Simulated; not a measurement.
# Ba2Hg2Ge2Se8, r2SCAN: a self-consistent calculation at fixed positions

Program: an electronic-structure code (development build), plane waves with its own PAW datasets. The cell is a slab in vacuum. It was generated, and needn't be a real material.

## Input

Lengths are in Å, energies in eV and positions fractional. Keys for the starting density, mixing and convergence are left out.

```yaml
crystal:
  lattice:
    - [10.919867, 0.0, 0.0]
    - [-0.02066, 6.222698, 0.0]
    - [0.0, 0.0, 21.64583359]
  atoms:
    - { symbol: Ba, position: [0.001594, 0.719134, 0.53040133] }
    - { symbol: Ba, position: [0.495092, 0.716499, 0.52801002] }
    - { symbol: Hg, position: [0.753207, 0.192863, 0.59669192] }
    - { symbol: Hg, position: [0.251551, 0.16281, 0.42774291] }
    - { symbol: Ge, position: [0.750769, 0.121357, 0.45055214] }
    - { symbol: Ge, position: [0.249673, 0.306575, 0.59597013] }
    - { symbol: Se, position: [0.415787, 0.881513, 0.39278805] }
    - { symbol: Se, position: [0.582652, 0.214279, 0.50881756] }
    - { symbol: Se, position: [0.078748, 0.889202, 0.39268527] }
    - { symbol: Se, position: [0.914962, 0.213833, 0.51040392] }
    - { symbol: Se, position: [0.750387, 0.746157, 0.44979034] }
    - { symbol: Se, position: [0.249024, 0.465848, 0.50072179] }
    - { symbol: Se, position: [0.748694, 0.772636, 0.60731473] }
    - { symbol: Se, position: [0.249383, 0.940079, 0.57750103] }
kpoints:
  mp_grid: { grid: [2, 3, 1], shift: [0.5, 0.0, 0.0] }
magnetization:
  spin_polarized: false
scf:
  occupations: { method: fermi_dirac }
  lower_state_search: "off"
hamiltonian:
  pseudopotentials: { kind: paw }
  xc: r2scan
efield:
  axis: 3
  dipole_correction: true
basis:
  ecutwfc: 500
```

## Result

- Free energy: -92020.1189 eV per cell, -6572.8656 eV per atom (its zero depends on the PAW datasets)
- Energy extrapolated to zero smearing: -92019.9503 eV per cell
- Valence electrons: 216
- k-points at the start of the run: 3
- Spin: not polarised

Electrons near each atom are the smooth valence density's integral over a sphere (radii in Å: Ba 1.40, Hg 1.40, Ge 1.40, Se 1.40). The spheres may overlap, only waves up to 11 Å⁻¹ are summed, and the values aren't ionic charges.

| Atom | Electrons |
|---|---|
| Ba 1 | 7.38 |
| Ba 2 | 7.39 |
| Hg 3 | 18.59 |
| Hg 4 | 18.61 |
| Ge 5 | 13.07 |
| Ge 6 | 12.87 |
| Se 7 | 14.76 |
| Se 8 | 15.10 |
| Se 9 | 14.75 |
| Se 10 | 15.14 |
| Se 11 | 14.94 |
| Se 12 | 15.21 |
| Se 13 | 14.90 |
| Se 14 | 15.08 |

Long-wave Fourier components of the smooth valence density, as its integral over the cell times exp(-iG·r), in electrons:

| h k l | d, Å | Re | Im |
|---|---|---|---|
| 0 0 1 | 21.646 | -191 | 4.29 |
| 1 0 0 | 10.920 | 0.50 | -0.02 |
| 0 0 2 | 10.823 | 128 | -6.44 |
| 1 0 1 | 9.749 | -15.7 | -0.86 |
| 1 0 -1 | 9.749 | 15.0 | -1.48 |
| 1 0 2 | 7.687 | 21.4 | 3.80 |
| 1 0 -2 | 7.687 | -21.4 | 4.99 |
| 0 0 3 | 7.215 | -52.3 | 5.22 |
| 0 1 0 | 6.223 | 46.6 | -15.2 |
| 1 0 3 | 6.020 | -13.6 | -7.79 |
| 1 0 -3 | 6.020 | 14.4 | -9.44 |
| 0 1 1 | 5.981 | -27.1 | 5.56 |
| 0 1 -1 | 5.981 | -48.6 | 28.8 |
| 2 0 0 | 5.460 | -72.7 | 1.62 |

This state isn't known to be the ground state.
